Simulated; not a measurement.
# K2Ni4P8, PBE: a self-consistent calculation at fixed positions

Program: an electronic-structure code (development build), plane waves with its own PAW datasets. The cell is a known structure type with other elements put in, then strained and with its atoms displaced. It was generated, and needn't be a real material.

## Input

Lengths are in Å, energies in eV and positions fractional. Keys for the starting density, mixing and convergence are left out.

```yaml
crystal:
  lattice:
    - [-5.190099, 0.023545, 0.060674]
    - [2.484297, -0.156827, 9.684883]
    - [2.573377, 5.027772, -0.103484]
  atoms:
    - { symbol: K, position: [0.661494, 0.26256, 0.216828] }
    - { symbol: K, position: [0.375893, 0.745115, 0.774775] }
    - { symbol: Ni, position: [0.957305, 0.988105, 0.223828] }
    - { symbol: Ni, position: [0.287738, 0.494964, 0.275072] }
    - { symbol: Ni, position: [0.992479, 0.960231, 0.74787] }
    - { symbol: Ni, position: [0.744459, 0.532459, 0.716225] }
    - { symbol: P, position: [0.288802, 0.153409, 0.597884] }
    - { symbol: P, position: [0.758151, 0.122006, 0.861445] }
    - { symbol: P, position: [0.045554, 0.380234, 0.879917] }
    - { symbol: P, position: [0.283587, 0.390086, 0.608849] }
    - { symbol: P, position: [0.730531, 0.863725, 0.403276] }
    - { symbol: P, position: [0.20531, 0.86196, 0.170871] }
    - { symbol: P, position: [0.889372, 0.63885, 0.136641] }
    - { symbol: P, position: [0.727589, 0.646847, 0.365484] }
kpoints:
  mp_grid: { grid: [4, 2, 4], shift: [0.5, 0.0, 0.5] }
magnetization:
  spin_polarized: false
scf:
  occupations: { method: fermi_dirac }
  lower_state_search: "off"
hamiltonian:
  pseudopotentials: { kind: paw }
  xc: pbe
basis:
  ecutwfc: 420
```

## Result

- Free energy: -32481.7805 eV per cell, -2320.1272 eV per atom (its zero depends on the PAW datasets)
- Energy extrapolated to zero smearing: -32481.6517 eV per cell
- Valence electrons: 130
- k-points at the start of the run: 16
- Spin: not polarised

Electrons near each atom are the smooth valence density's integral over a sphere (radii in Å: K 1.40, Ni 1.38, P 1.39). The spheres may overlap, only waves up to 11 Å⁻¹ are summed, and the values aren't ionic charges.

| Atom | Electrons |
|---|---|
| K 1 | 7.89 |
| K 2 | 7.93 |
| Ni 3 | 18.13 |
| Ni 4 | 17.99 |
| Ni 5 | 17.90 |
| Ni 6 | 17.93 |
| P 7 | 4.50 |
| P 8 | 4.46 |
| P 9 | 4.53 |
| P 10 | 4.81 |
| P 11 | 5.42 |
| P 12 | 4.68 |
| P 13 | 5.07 |
| P 14 | 5.46 |

Long-wave Fourier components of the smooth valence density, as its integral over the cell times exp(-iG·r), in electrons:

| h k l | d, Å | Re | Im |
|---|---|---|---|
| 0 1 0 | 9.710 | -1.84 | 9.75 |
| 0 0 1 | 5.038 | -2.94 | -0.91 |
| 0 2 0 | 4.855 | 44.1 | 5.68 |
| 0 1 -1 | 4.527 | 13.7 | -1.22 |
| 1 0 0 | 4.512 | 22.6 | 7.76 |
| 1 0 -1 | 4.507 | 19.6 | -0.19 |
| 1 -1 0 | 4.497 | 32.9 | 0.34 |
| 1 -1 -1 | 4.438 | -30.7 | 2.25 |
| 0 1 1 | 4.419 | 0.88 | -0.76 |
| 1 1 -1 | 3.809 | -24.8 | 6.36 |
| 1 1 0 | 3.779 | 30.3 | 8.96 |
| 1 -2 0 | 3.754 | 18.3 | -7.79 |
| 1 -2 -1 | 3.688 | 26.3 | 0.05 |
| 0 2 -1 | 3.549 | -7.19 | 2.40 |

This state isn't known to be the ground state.
